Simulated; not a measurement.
# IErBi2O4, PBEsol +U: a self-consistent calculation at fixed positions

Program: an electronic-structure code (development build), plane waves with its own PAW datasets. The cell is a known structure type with other elements put in, then strained and with its atoms displaced. It was generated, and needn't be a real material.

## Input

Lengths are in Å, energies in eV and positions fractional. Keys for the starting density, mixing and convergence are left out.

```yaml
crystal:
  lattice:
    - [3.854268, -0.016633, -0.012321]
    - [-0.016633, 3.922768, 0.020088]
    - [-0.030358, 0.049498, 9.82839]
  atoms:
    - { symbol: I, position: [0.995488, 0.955187, 0.498987] }
    - { symbol: Er, position: [0.999222, 0.026791, 0.00206], spin: 3.0 }
    - { symbol: Bi, position: [0.523797, 0.457765, 0.718907] }
    - { symbol: Bi, position: [0.538006, 0.494334, 0.251997] }
    - { symbol: O, position: [0.469429, 0.993992, 0.846167] }
    - { symbol: O, position: [0.980979, 0.511989, 0.831334] }
    - { symbol: O, position: [0.446481, 0.951889, 0.158999] }
    - { symbol: O, position: [0.016606, 0.496457, 0.153606] }
kpoints:
  mp_grid: { grid: [5, 5, 2], shift: [0.0, 0.5, 0.0] }
magnetization:
  spin_polarized: true
scf:
  occupations: { method: fermi_dirac }
hamiltonian:
  pseudopotentials: { kind: paw }
  xc: pbesol
  hubbard:
    projectors: all-electron-ortho-atomic
    sites: [{ species: Er, l: f, u_eff: 6.54 }]
    double_counting: amf
basis:
  ecutwfc: 420
```

## Result

- Free energy: -46142.3394 eV per cell, -5767.7924 eV per atom (its zero depends on the PAW datasets)
- Energy extrapolated to zero smearing: -46142.3394 eV per cell
- Valence electrons: 93
- k-points at the start of the run: 26
- Spin: collinear
- Total spin moment of the cell: about 1.0 μB

Electrons near each atom are the smooth valence density's integral over a sphere (radii in Å: I 1.40, Er 1.40, Bi 1.40, O 0.95). The spheres may overlap, only waves up to 11 Å⁻¹ are summed, and the values aren't ionic charges. The spin moments are the program's own, from other spheres that don't overlap.

| Atom | Electrons | Spin moment, μB |
|---|---|---|
| I 1 | 15.12 | 0.00 |
| Er 2 | 19.70 | 0.99 |
| Bi 3 | 12.76 | 0.00 |
| Bi 4 | 12.94 | 0.00 |
| O 5 | 5.61 | 0.00 |
| O 6 | 5.64 | 0.00 |
| O 7 | 5.70 | 0.00 |
| O 8 | 5.71 | 0.00 |

Eigenvalues of the Hubbard occupation matrices (spin up; spin down):

- Er 2 4f: 0.01 1.00 1.00 1.00 1.00 1.00 1.00; 0.01 0.01 1.00 1.00 1.00 1.00 1.00

Long-wave Fourier components of the smooth valence density, as its integral over the cell times exp(-iG·r), in electrons:

| h k l | d, Å | Re | Im |
|---|---|---|---|
| 0 0 1 | 9.828 | 14.6 | -0.40 |
| 0 0 2 | 4.914 | 1.11 | -4.52 |
| 0 1 0 | 3.922 | 8.68 | -0.31 |
| 1 0 0 | 3.854 | 9.92 | 1.56 |
| 0 1 1 | 3.656 | 9.35 | -4.35 |
| 0 1 -1 | 3.630 | 3.99 | -4.47 |
| 1 0 -1 | 3.596 | 6.90 | -1.90 |
| 1 0 1 | 3.580 | 5.52 | -2.04 |
| 0 0 3 | 3.276 | -9.39 | -0.20 |
| 0 1 2 | 3.081 | 39.9 | 5.13 |
| 0 1 -2 | 3.051 | 39.9 | -1.26 |
| 1 0 -2 | 3.042 | 40.2 | -3.64 |
| 1 0 2 | 3.023 | 37.8 | 0.13 |
| 1 -1 0 | 2.761 | 19.0 | -5.93 |

This state isn't known to be the ground state. An open f shell has many self-consistent states, and a run often ends in a higher one.
